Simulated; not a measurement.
# Na4O8Ge2Co2, PBE: a self-consistent calculation at fixed positions

Program: an electronic-structure code (development build), plane waves with its own PAW datasets. The cell is a crystal's, with a point defect. It was generated, and needn't be a real material.

## Input

Lengths are in Å, energies in eV and positions fractional. Keys for the starting density, mixing and convergence are left out.

```yaml
crystal:
  lattice:
    - [5.195581, 0.010136, -0.016466]
    - [0.01266, 7.145917, 0.027337]
    - [-0.017326, 0.021348, 5.524114]
  atoms:
    - { symbol: Na, position: [0.492458, 0.232879, 0.307089], spin: 0.0 }
    - { symbol: Na, position: [0.967723, 0.749322, 0.673], spin: 0.0 }
    - { symbol: O, position: [0.903459, 0.236563, 0.367252], spin: 0.0 }
    - { symbol: O, position: [0.38825, 0.716741, 0.644169], spin: 0.0 }
    - { symbol: O, position: [0.414354, 0.579647, 0.14292], spin: 0.0 }
    - { symbol: O, position: [0.908187, 0.06517, 0.875501], spin: 0.0 }
    - { symbol: O, position: [0.376794, 0.968509, 0.19186], spin: 0.0 }
    - { symbol: Ge, position: [0.850734, 0.453152, 0.792866], spin: 0.0 }
    - { symbol: Na, position: [0.013153, 0.527941, 0.188143], spin: 0.0 }
    - { symbol: Na, position: [0.413925, 0.005153, 0.834872], spin: 0.0 }
    - { symbol: Co, position: [0.005904, 0.98264, 0.22732], spin: 3.0 }
    - { symbol: Co, position: [0.481682, 0.505588, 0.764395], spin: 3.0 }
    - { symbol: O, position: [0.822177, 0.793684, 0.283823], spin: 0.0 }
    - { symbol: O, position: [0.323338, 0.265573, 0.688314], spin: 0.0 }
    - { symbol: O, position: [0.013865, 0.24295, 0.686976], spin: 0.0 }
    - { symbol: Ge, position: [0.498979, 0.738173, 0.309137], spin: 0.0 }
kpoints:
  mp_grid: { grid: [4, 3, 3], shift: [0.5, 0.0, 0.0] }
magnetization:
  spin_polarized: true
scf:
  occupations: { method: fermi_dirac, width: 0.0163 }
hamiltonian:
  pseudopotentials: { kind: paw }
  xc: pbe
total_charge: -1
basis:
  ecutwfc: 420
```

## Result

- Free energy: -29307.5335 eV per cell, -1831.7208 eV per atom (its zero depends on the PAW datasets)
- Energy extrapolated to zero smearing: -29307.5320 eV per cell
- Valence electrons: 147
- k-points at the start of the run: 18
- Spin: collinear
- Total spin moment of the cell: about 1.0 μB

Electrons near each atom are the smooth valence density's integral over a sphere (radii in Å: Na 1.40, O 0.95, Ge 1.40, Co 1.39). The spheres may overlap, only waves up to 11 Å⁻¹ are summed, and the values aren't ionic charges. The spin moments are the program's own, from other spheres that don't overlap.

| Atom | Electrons | Spin moment, μB |
|---|---|---|
| Na 1 | 8.60 | 0.00 |
| Na 2 | 8.67 | 0.00 |
| O 3 | 5.52 | 0.22 |
| O 4 | 5.78 | -0.04 |
| O 5 | 5.98 | -0.01 |
| O 6 | 5.50 | -0.04 |
| O 7 | 5.77 | 0.07 |
| Ge 8 | 13.96 | 0.01 |
| Na 9 | 8.70 | 0.00 |
| Na 10 | 8.76 | 0.00 |
| Co 11 | 17.39 | 1.96 |
| Co 12 | 17.81 | -1.13 |
| O 13 | 5.94 | 0.08 |
| O 14 | 5.59 | -0.12 |
| O 15 | 5.56 | -0.11 |
| Ge 16 | 15.47 | 0.00 |

Long-wave Fourier components of the smooth valence density, as its integral over the cell times exp(-iG·r), in electrons:

| h k l | d, Å | Re | Im |
|---|---|---|---|
| 0 1 0 | 7.146 | -6.01 | 8.06 |
| 0 0 1 | 5.524 | -0.05 | -0.90 |
| 1 0 0 | 5.196 | -2.31 | -0.49 |
| 0 1 1 | 4.387 | 14.8 | -28.1 |
| 0 1 -1 | 4.354 | -11.8 | 25.1 |
| 1 1 0 | 4.210 | 15.7 | -15.9 |
| 1 -1 0 | 4.195 | 13.9 | 1.92 |
| 1 0 -1 | 3.796 | 2.32 | 5.92 |
| 1 0 1 | 3.773 | 2.19 | -6.91 |
| 0 2 0 | 3.573 | 12.8 | -3.83 |
| 1 -1 -1 | 3.356 | -11.8 | -2.13 |
| 1 1 -1 | 3.349 | -4.71 | -0.92 |
| 1 1 1 | 3.347 | 5.76 | -2.43 |
| 1 -1 1 | 3.325 | 4.60 | -5.37 |

This state isn't known to be the ground state.
